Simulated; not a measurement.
# CdSc, LDA: a self-consistent calculation at fixed positions

Program: an electronic-structure code (development build), plane waves with its own PAW datasets. The cell is a known structure type with other elements put in, at an estimated volume. It was generated, and needn't be a real material.

## Input

Lengths are in Å, energies in eV and positions fractional. Keys for the starting density, mixing and convergence are left out.

```yaml
crystal:
  lattice:
    - [3.643592, 0.0, 0.0]
    - [0.0, 3.643592, 0.0]
    - [0.0, 0.0, 3.643592]
  atoms:
    - { symbol: Cd, position: [0.5, 0.5, 0.5] }
    - { symbol: Sc, position: [0.0, 0.0, 0.0] }
kpoints:
  mp_grid: { grid: [5, 5, 5], shift: [0.5, 0.5, 0.5] }
magnetization:
  spin_polarized: false
scf:
  occupations: { method: cold, width: 0.1299 }
  lower_state_search: "off"
hamiltonian:
  pseudopotentials: { kind: paw }
  xc: lda
basis:
  ecutwfc: 420
```

## Result

- Free energy: -10207.3311 eV per cell, -5103.6656 eV per atom (its zero depends on the PAW datasets)
- Energy extrapolated to zero smearing: -10207.3277 eV per cell
- Valence electrons: 31
- k-points at the start of the run: 10
- Spin: not polarised

Electrons near each atom are the smooth valence density's integral over a sphere (radii in Å: Cd 1.40, Sc 1.40). The spheres may overlap, only waves up to 11 Å⁻¹ are summed, and the values aren't ionic charges.

| Atom | Electrons |
|---|---|
| Cd 1 | 18.79 |
| Sc 2 | 9.33 |

Long-wave Fourier components of the smooth valence density, as its integral over the cell times exp(-iG·r), in electrons:

| h k l | d, Å | Re | Im |
|---|---|---|---|
| 0 0 1 | 3.644 | -7.88 | 0.00 |
| 0 1 0 | 3.644 | -7.88 | 0.00 |
| 1 0 0 | 3.644 | -7.88 | 0.00 |
| 0 1 1 | 2.576 | 17.4 | 0.00 |
| 0 1 -1 | 2.576 | 17.4 | 0.00 |
| 1 0 1 | 2.576 | 17.4 | 0.00 |
| 1 0 -1 | 2.576 | 17.4 | 0.00 |
| 1 1 0 | 2.576 | 17.4 | 0.00 |
| 1 -1 0 | 2.576 | 17.4 | 0.00 |
| 1 1 1 | 2.104 | -5.30 | 0.00 |
| 1 1 -1 | 2.104 | -5.30 | 0.00 |
| 1 -1 1 | 2.104 | -5.30 | 0.00 |
| 1 -1 -1 | 2.104 | -5.30 | 0.00 |
| 0 0 2 | 1.822 | 11.7 | 0.00 |

This state isn't known to be the ground state.
